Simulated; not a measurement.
# Pd4CrCl, HSE06: a self-consistent calculation at fixed positions

Program: an electronic-structure code (development build), plane waves with its own PAW datasets. The cell is a crystal's, with a point defect. It was generated, and needn't be a real material.

## Input

Lengths are in Å, energies in eV and positions fractional. Keys for the starting density, mixing and convergence are left out.

```yaml
crystal:
  lattice:
    - [-2.75496, 5.465607, 2.746047]
    - [2.769712, -0.000845, 2.762489]
    - [2.766428, 2.737318, 0.002439]
  atoms:
    - { symbol: Pd, position: [0.130268, 0.403181, 0.226211], spin: 1.0 }
    - { symbol: Pd, position: [0.629362, 0.868181, 0.250923], spin: 1.0 }
    - { symbol: Pd, position: [0.371405, 0.135512, 0.74061], spin: 1.0 }
    - { symbol: Pd, position: [0.867054, 0.630401, 0.740994], spin: 1.0 }
    - { symbol: Cr, position: [0.99642, 0.001811, 0.007431], spin: 3.0 }
    - { symbol: Cl, position: [0.509976, 0.530555, 0.964956], spin: 0.0 }
kpoints:
  mp_grid: { grid: [3, 5, 6], shift: [0, 0, 0] }
magnetization:
  spin_polarized: true
scf:
  occupations: { method: gaussian, width: 0.0194 }
hamiltonian:
  pseudopotentials: { kind: paw }
  xc: hse06
total_charge: -1
basis:
  ecutwfc: 420
```

## Result

- Free energy: -32334.7921 eV per cell, -5389.1320 eV per atom (its zero depends on the PAW datasets)
- Energy extrapolated to zero smearing: -32334.7921 eV per cell
- Valence electrons: 94
- k-points at the start of the run: 46
- Spin: collinear
- Total spin moment of the cell: about 3.9 μB

Electrons near each atom are the smooth valence density's integral over a sphere (radii in Å: Pd 1.40, Cr 1.40, Cl 1.28). The spheres may overlap, only waves up to 11 Å⁻¹ are summed, and the values aren't ionic charges. The spin moments are the program's own, from other spheres that don't overlap.

| Atom | Electrons | Spin moment, μB |
|---|---|---|
| Pd 1 | 17.86 | 0.15 |
| Pd 2 | 17.94 | 0.04 |
| Pd 3 | 17.84 | 0.05 |
| Pd 4 | 17.96 | 0.16 |
| Cr 5 | 14.33 | 3.07 |
| Cl 6 | 6.94 | 0.02 |

Long-wave Fourier components of the smooth valence density, as its integral over the cell times exp(-iG·r), in electrons:

| h k l | d, Å | Re | Im |
|---|---|---|---|
| 1 0 0 | 6.340 | 6.43 | 0.88 |
| 0 1 1 | 3.334 | 7.01 | -0.37 |
| 0 1 0 | 3.329 | 4.12 | 2.44 |
| 1 0 1 | 3.307 | 7.41 | -2.37 |
| 1 -1 0 | 3.183 | 14.6 | 0.71 |
| 1 1 1 | 3.181 | 15.1 | -0.46 |
| 0 0 1 | 3.178 | 13.7 | 0.43 |
| 2 0 0 | 3.170 | 10.1 | -0.04 |
| 1 -1 -1 | 2.764 | -31.8 | 0.58 |
| 1 1 0 | 2.757 | -31.6 | 1.73 |
| 2 0 1 | 2.735 | -31.3 | -2.78 |
| 1 0 -1 | 2.529 | 6.86 | 0.25 |
| 2 -1 0 | 2.524 | 4.19 | 1.98 |
| 2 1 1 | 2.521 | 6.61 | 0.24 |

This state isn't known to be the ground state.
